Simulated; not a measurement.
# Co4Sm2, r2SCAN: a self-consistent calculation at fixed positions

Program: an electronic-structure code (development build), plane waves with its own PAW datasets. The cell is a known structure type with other elements put in, then strained and with its atoms displaced. It was generated, and needn't be a real material.

## Input

Lengths are in Å, energies in eV and positions fractional. Keys for the starting density, mixing and convergence are left out.

```yaml
crystal:
  lattice:
    - [-0.003174, 3.762774, 3.532479]
    - [3.758451, 0.103322, 3.425983]
    - [3.860362, 3.758189, 0.001411]
  atoms:
    - { symbol: Co, position: [0.644123, 0.600124, 0.638846] }
    - { symbol: Co, position: [0.159823, 0.666667, 0.576107] }
    - { symbol: Co, position: [0.616163, 0.645739, 0.109876] }
    - { symbol: Co, position: [0.598919, 0.121657, 0.638556] }
    - { symbol: Sm, position: [0.972262, 0.044109, 0.999227] }
    - { symbol: Sm, position: [0.263473, 0.248155, 0.236696] }
kpoints:
  mp_grid: { grid: [4, 5, 4], shift: [0.0, 0.0, 0.0] }
magnetization:
  spin_polarized: false
scf:
  occupations: { method: fermi_dirac }
  lower_state_search: standard
hamiltonian:
  pseudopotentials: { kind: paw }
  xc: r2scan
basis:
  ecutwfc: 500
```

## Result

- Free energy: -37030.8786 eV per cell, -6171.8131 eV per atom (its zero depends on the PAW datasets)
- Energy extrapolated to zero smearing: -37030.5812 eV per cell
- Valence electrons: 100
- k-points at the start of the run: 42
- Spin: not polarised

Electrons near each atom are the smooth valence density's integral over a sphere (radii in Å: Co 1.39, Sm 1.40). The spheres may overlap, only waves up to 11 Å⁻¹ are summed, and the values aren't ionic charges.

| Atom | Electrons |
|---|---|
| Co 1 | 16.69 |
| Co 2 | 16.68 |
| Co 3 | 16.68 |
| Co 4 | 16.70 |
| Sm 5 | 13.90 |
| Sm 6 | 13.93 |

Long-wave Fourier components of the smooth valence density, as its integral over the cell times exp(-iG·r), in electrons:

| h k l | d, Å | Re | Im |
|---|---|---|---|
| 1 0 0 | 4.273 | -13.6 | 7.95 |
| 1 1 1 | 4.261 | -9.17 | -10.1 |
| 0 0 1 | 4.255 | -8.08 | 8.39 |
| 0 1 0 | 4.104 | -6.36 | 8.17 |
| 0 1 1 | 3.809 | 2.66 | -3.88 |
| 1 0 1 | 3.707 | -5.27 | 2.01 |
| 1 1 0 | 3.476 | 3.25 | -2.03 |
| 1 1 2 | 2.693 | 15.4 | 2.05 |
| 1 -1 0 | 2.621 | 13.6 | -0.68 |
| 1 0 -1 | 2.606 | 15.8 | 8.84 |
| 2 1 1 | 2.575 | 15.1 | 10.3 |
| 1 2 1 | 2.531 | 12.8 | -11.1 |
| 0 1 -1 | 2.498 | 12.0 | -4.51 |
| 0 1 2 | 2.300 | 15.6 | 23.3 |

This state isn't known to be the ground state.
